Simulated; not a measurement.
# Li2Mo2O6, PBE +U: a self-consistent calculation at fixed positions

Program: an electronic-structure code (development build), plane waves with its own PAW datasets. The cell is a known structure type with other elements put in, at an estimated volume. It was generated, and needn't be a real material.

## Input

Lengths are in Å, energies in eV and positions fractional. Keys for the starting density, mixing and convergence are left out.

```yaml
crystal:
  lattice:
    - [2.61621598, 4.53141776, 0.0]
    - [-2.61621598, 4.53141776, 0.0]
    - [0.0, -3.02094184, 4.60613719]
  atoms:
    - { symbol: Li, position: [0.2875, 0.2875, 0.8625] }
    - { symbol: Li, position: [0.7875, 0.7875, 0.3625] }
    - { symbol: Mo, position: [0.0128, 0.0128, 0.0384] }
    - { symbol: Mo, position: [0.5128, 0.5128, 0.5384] }
    - { symbol: O, position: [0.1409, 0.3626, 0.2499] }
    - { symbol: O, position: [0.7464, 0.1409, 0.2499] }
    - { symbol: O, position: [0.3626, 0.7464, 0.2499] }
    - { symbol: O, position: [0.2464, 0.8626, 0.7499] }
    - { symbol: O, position: [0.8626, 0.6409, 0.7499] }
    - { symbol: O, position: [0.6409, 0.2464, 0.7499] }
  symmetry: { detect: false, time_reversal: true }
kpoints:
  mp_grid: { grid: [4, 4, 4], shift: [0.0, 0.0, 0.0] }
magnetization:
  spin_polarized: true
scf:
  occupations: { method: fermi_dirac, width: 0.0944 }
  lower_state_search: "off"
hamiltonian:
  pseudopotentials: { kind: paw }
  xc: pbe
  hubbard:
    projectors: all-electron-ortho-atomic
    sites: [{ species: Mo, l: d, u_eff: 2.8 }]
basis:
  ecutwfc: 420
```

## Result

- Free energy: -13724.8464 eV per cell, -1372.4846 eV per atom (its zero depends on the PAW datasets)
- Energy extrapolated to zero smearing: -13724.8149 eV per cell
- Valence electrons: 70
- k-points at the start of the run: 36
- Spin: collinear
- Total spin moment of the cell: about -2.0 μB

Electrons near each atom are the smooth valence density's integral over a sphere (radii in Å: Li 1.40, Mo 1.40, O 0.95). The spheres may overlap, only waves up to 11 Å⁻¹ are summed, and the values aren't ionic charges. The spin moments are the program's own, from other spheres that don't overlap.

| Atom | Electrons | Spin moment, μB |
|---|---|---|
| Li 1 | 2.95 | 0.00 |
| Li 2 | 2.95 | 0.00 |
| Mo 3 | 13.27 | -0.61 |
| Mo 4 | 13.27 | -0.61 |
| O 5 | 5.73 | 0.04 |
| O 6 | 5.73 | 0.04 |
| O 7 | 5.73 | 0.04 |
| O 8 | 5.73 | 0.04 |
| O 9 | 5.73 | 0.04 |
| O 10 | 5.73 | 0.04 |

Long-wave Fourier components of the smooth valence density, as its integral over the cell times exp(-iG·r), in electrons:

| h k l | d, Å | Re | Im |
|---|---|---|---|
| 1 1 0 | 3.789 | 19.7 | -0.67 |
| 0 1 -1 | 3.789 | 19.7 | 0.67 |
| 1 0 -1 | 3.789 | 19.7 | 0.67 |
| 0 1 1 | 2.747 | 10.5 | -6.91 |
| 1 0 1 | 2.747 | 10.5 | -6.91 |
| 1 1 -2 | 2.747 | 10.5 | 6.91 |
| 1 -1 0 | 2.616 | 5.32 | 0.00 |
| 1 2 -1 | 2.616 | 5.32 | 0.00 |
| 2 1 -1 | 2.616 | 5.32 | 0.00 |
| 0 0 2 | 2.303 | -12.4 | -1.97 |
| 1 2 0 | 2.275 | 16.1 | 0.04 |
| 2 1 0 | 2.275 | -16.1 | -0.04 |
| 1 -1 1 | 2.275 | 16.1 | 0.04 |
| 1 -1 -1 | 2.275 | -16.1 | 0.04 |

This state isn't known to be the ground state.
